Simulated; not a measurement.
# Ge3Pd3Ni3, a composed functional: a self-consistent calculation at fixed positions

Program: an electronic-structure code (development build), plane waves with its own PAW datasets. The cell is a known structure type with other elements put in, at an estimated volume. It was generated, and needn't be a real material.

## Input

Lengths are in Å, energies in eV and positions fractional. Keys for the starting density, mixing and convergence are left out.

```yaml
crystal:
  lattice:
    - [3.230853, 5.595998, 0.0]
    - [-3.230853, 5.595998, 0.0]
    - [0.0, 0.0, 3.481476]
  atoms:
    - { symbol: Ge, position: [0.3333, 0.3334, 0.0] }
    - { symbol: Ge, position: [0.6667, 0.6666, 0.0] }
    - { symbol: Ge, position: [0.0, 0.0, 0.5] }
    - { symbol: Pd, position: [0.2589, 0.7411, 0.0] }
    - { symbol: Pd, position: [0.7411, 0.0, 0.0] }
    - { symbol: Pd, position: [0.0, 0.2589, 0.0] }
    - { symbol: Ni, position: [0.5914, 0.4086, 0.5] }
    - { symbol: Ni, position: [0.4086, 0.0, 0.5] }
    - { symbol: Ni, position: [0.0, 0.5914, 0.5] }
kpoints:
  mp_grid: { grid: [2, 2, 3], shift: [0, 0, 0] }
magnetization:
  spin_polarized: false
scf:
  occupations: { method: fermi_dirac }
hamiltonian:
  pseudopotentials: { kind: paw }
  xc:
    exchange: hjs_pbesol
    correlation: pbesol
    exx: { coeff: 0.298, omega: 0.221 }
basis:
  ecutwfc: 420
```

## Result

The hybrid ran on the mesh above. Its free energy and density were then corrected to a 3×3×5 mesh, by adding the change that a PBEsol run showed between the two meshes.

- Free energy: -51046.1272 eV per cell, -5671.7919 eV per atom (its zero depends on the PAW datasets)
- Valence electrons: 150
- k-points at the start of the run: 6
- Spin: not polarised

Electrons near each atom are the smooth valence density's integral over a sphere (radii in Å: Ge 1.40, Pd 1.40, Ni 1.38). The spheres may overlap, only waves up to 11 Å⁻¹ are summed, and the values aren't ionic charges.

| Atom | Electrons |
|---|---|
| Ge 1 | 13.23 |
| Ge 2 | 13.23 |
| Ge 3 | 13.56 |
| Pd 4 | 17.64 |
| Pd 5 | 17.64 |
| Pd 6 | 17.64 |
| Ni 7 | 17.60 |
| Ni 8 | 17.60 |
| Ni 9 | 17.60 |

Long-wave Fourier components of the smooth valence density, as its integral over the cell times exp(-iG·r), in electrons:

| h k l | d, Å | Re | Im |
|---|---|---|---|
| 0 1 0 | 5.596 | 2.76 | 0.00 |
| 1 0 0 | 5.596 | 2.77 | 0.00 |
| 1 1 0 | 5.596 | 2.77 | 0.00 |
| 0 0 1 | 3.482 | 5.38 | 0.00 |
| 1 2 0 | 3.231 | -1.57 | -2.28 |
| 1 -1 0 | 3.231 | -1.57 | -2.28 |
| 2 1 0 | 3.231 | -1.57 | 2.28 |
| 0 1 1 | 2.956 | 0.37 | 0.00 |
| 0 1 -1 | 2.956 | 0.37 | 0.00 |
| 1 1 1 | 2.956 | 0.38 | 0.00 |
| 1 1 -1 | 2.956 | 0.38 | 0.00 |
| 1 0 1 | 2.956 | 0.38 | 0.00 |
| 1 0 -1 | 2.956 | 0.38 | 0.00 |
| 0 2 0 | 2.798 | 13.2 | 0.00 |

This state isn't known to be the ground state.
